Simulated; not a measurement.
# P4Si4, a composed functional: a self-consistent calculation at fixed positions

Program: an electronic-structure code (development build), plane waves with its own PAW datasets. The cell is strained, with displaced atoms. It was generated, and needn't be a real material.

## Input

Lengths are in Å, energies in eV and positions fractional. Keys for the starting density, mixing and convergence are left out.

```yaml
crystal:
  lattice:
    - [-5.241901, 0.046769, -0.036664]
    - [0.036664, -0.135425, 5.203582]
    - [2.592513, 5.097919, 2.484698]
  atoms:
    - { symbol: P, position: [0.898065, 0.13452, 0.248202] }
    - { symbol: P, position: [0.368742, 0.60819, 0.259644] }
    - { symbol: P, position: [0.618356, 0.883682, 0.770865] }
    - { symbol: P, position: [0.146692, 0.410407, 0.781124] }
    - { symbol: Si, position: [0.990797, 0.983505, 0.018655] }
    - { symbol: Si, position: [0.501581, 0.498615, 0.961501] }
    - { symbol: Si, position: [0.772364, 0.751516, 0.537254] }
    - { symbol: Si, position: [0.246166, 0.248288, 0.50228] }
kpoints:
  mp_grid: { grid: [2, 2, 2], shift: [0, 0, 0] }
magnetization:
  spin_polarized: false
scf:
  occupations: { method: fermi_dirac, width: 0.0628 }
hamiltonian:
  pseudopotentials: { kind: paw }
  xc: { exchange: pbesol, correlation: pbesol, exx: { coeff: 0.167 } }
basis:
  ecutwfc: 420
```

## Result

The hybrid ran on the mesh above. Its free energy and density were then corrected to a 4×4×4 mesh, by adding the change that a PBEsol run showed between the two meshes.

- Free energy: -5469.0167 eV per cell, -683.6271 eV per atom (its zero depends on the PAW datasets)
- Valence electrons: 36
- k-points at the start of the run: 8
- Spin: not polarised

Electrons near each atom are the smooth valence density's integral over a sphere (radii in Å: P 1.39, Si 1.40). The spheres may overlap, only waves up to 11 Å⁻¹ are summed, and the values aren't ionic charges.

| Atom | Electrons |
|---|---|
| P 1 | 5.04 |
| P 2 | 4.71 |
| P 3 | 5.12 |
| P 4 | 5.11 |
| Si 5 | 3.83 |
| Si 6 | 4.11 |
| Si 7 | 3.55 |
| Si 8 | 3.79 |

Long-wave Fourier components of the smooth valence density, as its integral over the cell times exp(-iG·r), in electrons:

| h k l | d, Å | Re | Im |
|---|---|---|---|
| 0 0 1 | 5.183 | 1.00 | 0.90 |
| 0 1 0 | 4.746 | -0.75 | 0.27 |
| 1 0 0 | 4.710 | 0.35 | -0.78 |
| 1 0 -1 | 4.645 | 0.44 | 1.83 |
| 0 1 1 | 4.553 | -1.36 | -0.72 |
| 1 -1 -1 | 3.716 | -0.18 | 1.02 |
| 1 1 0 | 3.666 | 0.12 | 1.26 |
| 1 -1 0 | 3.093 | 4.49 | 7.37 |
| 1 1 -1 | 3.028 | 4.32 | 7.29 |
| 1 1 1 | 2.959 | 2.48 | -6.56 |
| 1 -1 -2 | 2.951 | 5.05 | -6.50 |
| 0 1 -1 | 2.949 | 0.66 | 0.40 |
| 1 0 1 | 2.908 | -0.22 | -0.73 |
| 1 0 -2 | 2.862 | -0.54 | 1.13 |

This state isn't known to be the ground state.
